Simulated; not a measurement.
# P2I4, PBE: a self-consistent calculation at fixed positions

Program: an electronic-structure code (development build), plane waves with its own PAW datasets. The cell is strained, with displaced atoms. It was generated, and needn't be a real material.

## Input

Lengths are in Å, energies in eV and positions fractional. Keys for the starting density, mixing and convergence are left out.

```yaml
crystal:
  lattice:
    - [4.306536, 0.152125, 0.087995]
    - [1.209978, 6.741864, 0.249107]
    - [2.141232, 1.163696, 6.96502]
  atoms:
    - { symbol: P, position: [0.587275, 0.119759, 0.975765] }
    - { symbol: P, position: [0.405037, 0.854583, 0.037989] }
    - { symbol: I, position: [0.41674, 0.232808, 0.657479] }
    - { symbol: I, position: [0.522125, 0.754307, 0.372589] }
    - { symbol: I, position: [0.135414, 0.31465, 0.187989] }
    - { symbol: I, position: [0.823654, 0.674368, 0.832679] }
kpoints:
  mp_grid: { grid: [5, 3, 3], shift: [0.5, 0.0, 0.5] }
magnetization:
  spin_polarized: false
scf:
  occupations: { method: fermi_dirac }
  lower_state_search: "off"
hamiltonian:
  pseudopotentials: { kind: paw }
  xc: pbe
basis:
  ecutwfc: 420
```

## Result

- Free energy: -31562.3926 eV per cell, -5260.3988 eV per atom (its zero depends on the PAW datasets)
- Energy extrapolated to zero smearing: -31562.3923 eV per cell
- Valence electrons: 78
- k-points at the start of the run: 23
- Spin: not polarised

Electrons near each atom are the smooth valence density's integral over a sphere (radii in Å: P 1.39, I 1.40). The spheres may overlap, only waves up to 11 Å⁻¹ are summed, and the values aren't ionic charges.

| Atom | Electrons |
|---|---|
| P 1 | 4.70 |
| P 2 | 4.86 |
| I 3 | 15.05 |
| I 4 | 15.05 |
| I 5 | 15.09 |
| I 6 | 15.16 |

Long-wave Fourier components of the smooth valence density, as its integral over the cell times exp(-iG·r), in electrons:

| h k l | d, Å | Re | Im |
|---|---|---|---|
| 0 0 1 | 6.880 | 2.32 | 0.55 |
| 0 1 0 | 6.580 | -5.37 | 0.06 |
| 0 1 1 | 5.275 | -1.80 | -0.04 |
| 0 1 -1 | 4.364 | -2.04 | -0.89 |
| 1 0 0 | 4.046 | -13.8 | -2.84 |
| 1 0 1 | 4.009 | 3.46 | 1.30 |
| 1 1 1 | 3.894 | -27.0 | -3.07 |
| 1 1 0 | 3.699 | -32.5 | -5.96 |
| 0 0 2 | 3.440 | -14.4 | 2.39 |
| 0 1 2 | 3.314 | -27.5 | 4.14 |
| 0 2 0 | 3.290 | -35.6 | -2.73 |
| 1 -1 0 | 3.240 | 12.7 | 2.10 |
| 0 2 1 | 3.212 | 24.6 | -0.09 |
| 1 1 2 | 3.146 | 29.0 | 1.18 |

This state isn't known to be the ground state.
